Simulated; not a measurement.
# F6CdBi, a composed functional: a self-consistent calculation at fixed positions

Program: an electronic-structure code (development build), plane waves with its own PAW datasets. The cell is a known structure type with other elements put in, then strained and with its atoms displaced. It was generated, and needn't be a real material.

## Input

Lengths are in Å, energies in eV and positions fractional. Keys for the starting density, mixing and convergence are left out.

```yaml
crystal:
  lattice:
    - [5.43181, -0.053968, 0.039269]
    - [-2.762643, 4.58455, -0.000602]
    - [-2.694405, 1.566924, 5.130443]
  atoms:
    - { symbol: F, position: [0.26474, 0.095787, 0.755407] }
    - { symbol: F, position: [0.920635, 0.357592, 0.763362] }
    - { symbol: F, position: [0.623857, 0.778005, 0.78448] }
    - { symbol: F, position: [0.798587, 0.90319, 0.229004] }
    - { symbol: F, position: [0.063548, 0.572862, 0.239339] }
    - { symbol: F, position: [0.476979, 0.342873, 0.262418] }
    - { symbol: Cd, position: [0.515181, 0.514811, 0.545203] }
    - { symbol: Bi, position: [0.066969, 0.963694, 0.060948] }
kpoints:
  mp_grid: { grid: [4, 4, 4], shift: [0.0, 0.0, 0.5] }
magnetization:
  spin_polarized: false
scf:
  occupations: { method: fermi_dirac, width: 0.0729 }
  lower_state_search: "off"
hamiltonian:
  pseudopotentials: { kind: paw }
  xc: { exchange: { b88: 0.13, slater: 0.87 }, correlation: pbe }
basis:
  ecutwfc: 420
```

## Result

- Free energy: -24861.1183 eV per cell, -3107.6398 eV per atom (its zero depends on the PAW datasets)
- Energy extrapolated to zero smearing: -24861.0901 eV per cell
- Valence electrons: 77
- k-points at the start of the run: 32
- Spin: not polarised

Electrons near each atom are the smooth valence density's integral over a sphere (radii in Å: F 0.96, Cd 1.40, Bi 1.40). The spheres may overlap, only waves up to 11 Å⁻¹ are summed, and the values aren't ionic charges.

| Atom | Electrons |
|---|---|
| F 1 | 6.65 |
| F 2 | 6.58 |
| F 3 | 6.62 |
| F 4 | 6.70 |
| F 5 | 6.73 |
| F 6 | 6.59 |
| Cd 7 | 18.67 |
| Bi 8 | 13.14 |

Long-wave Fourier components of the smooth valence density, as its integral over the cell times exp(-iG·r), in electrons:

| h k l | d, Å | Re | Im |
|---|---|---|---|
| 0 0 1 | 5.143 | -2.79 | 0.58 |
| 1 -1 -1 | 4.492 | -1.81 | -3.07 |
| 1 0 0 | 4.450 | -4.62 | 1.10 |
| 0 1 0 | 4.360 | -7.51 | 2.55 |
| 1 -1 0 | 4.033 | 27.1 | -5.07 |
| 0 1 1 | 3.938 | 27.9 | 0.73 |
| 1 0 -1 | 3.937 | 23.9 | 4.92 |
| 1 0 1 | 2.987 | 19.6 | -9.90 |
| 1 -1 -2 | 2.972 | 16.5 | 6.99 |
| 0 1 -1 | 2.932 | 16.7 | 3.07 |
| 2 -1 -1 | 2.715 | 2.51 | 2.25 |
| 1 -2 -1 | 2.674 | 2.93 | 0.46 |
| 1 1 0 | 2.629 | 7.85 | -2.14 |
| 1 -1 1 | 2.591 | -10.6 | -2.41 |

This state isn't known to be the ground state.
